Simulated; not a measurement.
# Mn3IrN, a composed functional: a self-consistent calculation at fixed positions

Program: an electronic-structure code (development build), plane waves with its own PAW datasets. The cell is a crystal's, with a point defect. It was generated, and needn't be a real material.

## Input

Lengths are in Å, energies in eV and positions fractional. Keys for the starting density, mixing and convergence are left out.

```yaml
crystal:
  lattice:
    - [3.928632, -0.012924, -0.015292]
    - [-0.012924, 3.921728, 0.057904]
    - [-0.015292, 0.057904, 3.91417]
  atoms:
    - { symbol: Mn, position: [0.047035, 0.971899, 0.036311], spin: 4.5 }
    - { symbol: Mn, position: [0.946383, 0.466338, 0.495924], spin: 4.5 }
    - { symbol: Mn, position: [0.527714, 0.91563, 0.479231], spin: 4.5 }
    - { symbol: Ir, position: [0.548857, 0.535477, 0.961384], spin: 1.0 }
    - { symbol: "N", position: [0.52577, 0.457074, 0.490581], spin: 0.0 }
kpoints:
  mp_grid: { grid: [5, 5, 5], shift: [0, 0, 0] }
magnetization:
  spin_polarized: true
scf:
  occupations: { method: gaussian, width: 0.1829 }
hamiltonian:
  pseudopotentials: { kind: paw }
  xc:
    exchange: pbe
    correlation: pbe
    exx: [{ coeff: 0.281, omega: 1.043 }, { coeff: 0.031 }]
basis:
  ecutwfc: 420
```

## Result

- Free energy: -24012.9479 eV per cell, -4802.5896 eV per atom (its zero depends on the PAW datasets)
- Energy extrapolated to zero smearing: -24012.9319 eV per cell
- Valence electrons: 67
- k-points at the start of the run: 63
- Spin: collinear
- Total spin moment of the cell: about 3.9 μB

Electrons near each atom are the smooth valence density's integral over a sphere (radii in Å: Mn 1.40, Ir 1.40, N 1.02). The spheres may overlap, only waves up to 11 Å⁻¹ are summed, and the values aren't ionic charges. The spin moments are the program's own, from other spheres that don't overlap.

| Atom | Electrons | Spin moment, μB |
|---|---|---|
| Mn 1 | 14.34 | 3.99 |
| Mn 2 | 15.57 | 2.54 |
| Mn 3 | 15.32 | -2.87 |
| Ir 4 | 16.67 | -0.01 |
| N 5 | 5.58 | 0.02 |

Long-wave Fourier components of the smooth valence density, as its integral over the cell times exp(-iG·r), in electrons:

| h k l | d, Å | Re | Im |
|---|---|---|---|
| 1 0 0 | 3.929 | -4.68 | 6.97 |
| 0 1 0 | 3.920 | -5.45 | 7.36 |
| 0 0 1 | 3.913 | -4.04 | -1.79 |
| 0 1 1 | 2.811 | 5.40 | -3.45 |
| 1 -1 0 | 2.784 | 3.38 | -1.43 |
| 1 0 -1 | 2.783 | 5.05 | -2.55 |
| 1 1 0 | 2.766 | 3.02 | -14.1 |
| 1 0 1 | 2.762 | 3.07 | -8.64 |
| 0 1 -1 | 2.729 | 4.53 | 6.61 |
| 1 -1 -1 | 2.297 | 26.9 | -8.56 |
| 1 1 1 | 2.275 | 26.8 | 3.32 |
| 1 1 -1 | 2.243 | 26.0 | 2.07 |
| 1 -1 1 | 2.241 | 26.0 | -6.60 |
| 2 0 0 | 1.964 | 25.1 | -5.76 |

This state isn't known to be the ground state.
